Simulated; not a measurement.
# BiHgF6Cs2, a composed functional: a self-consistent calculation at fixed positions

Program: an electronic-structure code (development build), plane waves with its own PAW datasets. The cell is a known structure type with other elements put in, at an estimated volume. It was generated, and needn't be a real material.

## Input

Lengths are in Å, energies in eV and positions fractional. Keys for the starting density, mixing and convergence are left out.

```yaml
crystal:
  lattice:
    - [0.0, 4.638189, 4.638189]
    - [4.638189, 0.0, 4.638189]
    - [4.638189, 4.638189, 0.0]
  atoms:
    - { symbol: Bi, position: [0.0, 0.0, 0.0] }
    - { symbol: Hg, position: [0.5, 0.5, 0.5] }
    - { symbol: F, position: [0.765, 0.235, 0.235] }
    - { symbol: F, position: [0.235, 0.765, 0.235] }
    - { symbol: F, position: [0.235, 0.765, 0.765] }
    - { symbol: F, position: [0.765, 0.235, 0.765] }
    - { symbol: F, position: [0.235, 0.235, 0.765] }
    - { symbol: F, position: [0.765, 0.765, 0.235] }
    - { symbol: Cs, position: [0.25, 0.25, 0.25] }
    - { symbol: Cs, position: [0.75, 0.75, 0.75] }
kpoints:
  mp_grid: { grid: [4, 4, 4], shift: [0.0, 0.0, 0.0] }
magnetization:
  spin_polarized: false
scf:
  occupations: { method: fermi_dirac }
  lower_state_search: "off"
hamiltonian:
  pseudopotentials: { kind: paw }
  xc:
    exchange: { pbe: { weight: 1.0, kappa: 0.823, mu: 0.2782 } }
    correlation: pbe
basis:
  ecutwfc: 420
```

## Result

- Free energy: -42745.2517 eV per cell, -4274.5252 eV per atom (its zero depends on the PAW datasets)
- Energy extrapolated to zero smearing: -42745.2059 eV per cell
- Valence electrons: 95
- k-points at the start of the run: 8
- Spin: not polarised

Electrons near each atom are the smooth valence density's integral over a sphere (radii in Å: Bi 1.40, Hg 1.40, F 0.96, Cs 1.40). The spheres may overlap, only waves up to 11 Å⁻¹ are summed, and the values aren't ionic charges.

| Atom | Electrons |
|---|---|
| Bi 1 | 12.85 |
| Hg 2 | 18.46 |
| F 3 | 6.70 |
| F 4 | 6.70 |
| F 5 | 6.70 |
| F 6 | 6.70 |
| F 7 | 6.70 |
| F 8 | 6.70 |
| Cs 9 | 6.69 |
| Cs 10 | 6.69 |

Long-wave Fourier components of the smooth valence density, as its integral over the cell times exp(-iG·r), in electrons:

| h k l | d, Å | Re | Im |
|---|---|---|---|
| 0 0 1 | 5.356 | -1.63 | 0.00 |
| 0 1 0 | 5.356 | -1.63 | 0.00 |
| 1 0 0 | 5.356 | -1.63 | 0.00 |
| 1 1 1 | 5.356 | -1.63 | 0.00 |
| 0 1 1 | 4.638 | 29.2 | 0.00 |
| 1 0 1 | 4.638 | 29.2 | 0.00 |
| 1 1 0 | 4.638 | 29.2 | 0.00 |
| 0 1 -1 | 3.280 | 17.9 | 0.00 |
| 1 0 -1 | 3.280 | 17.9 | 0.00 |
| 1 1 2 | 3.280 | 17.9 | 0.00 |
| 1 2 1 | 3.280 | 17.9 | 0.00 |
| 1 -1 0 | 3.280 | 17.9 | 0.00 |
| 2 1 1 | 3.280 | 17.9 | 0.00 |
| 0 1 2 | 2.797 | -5.48 | 0.00 |

This state isn't known to be the ground state.
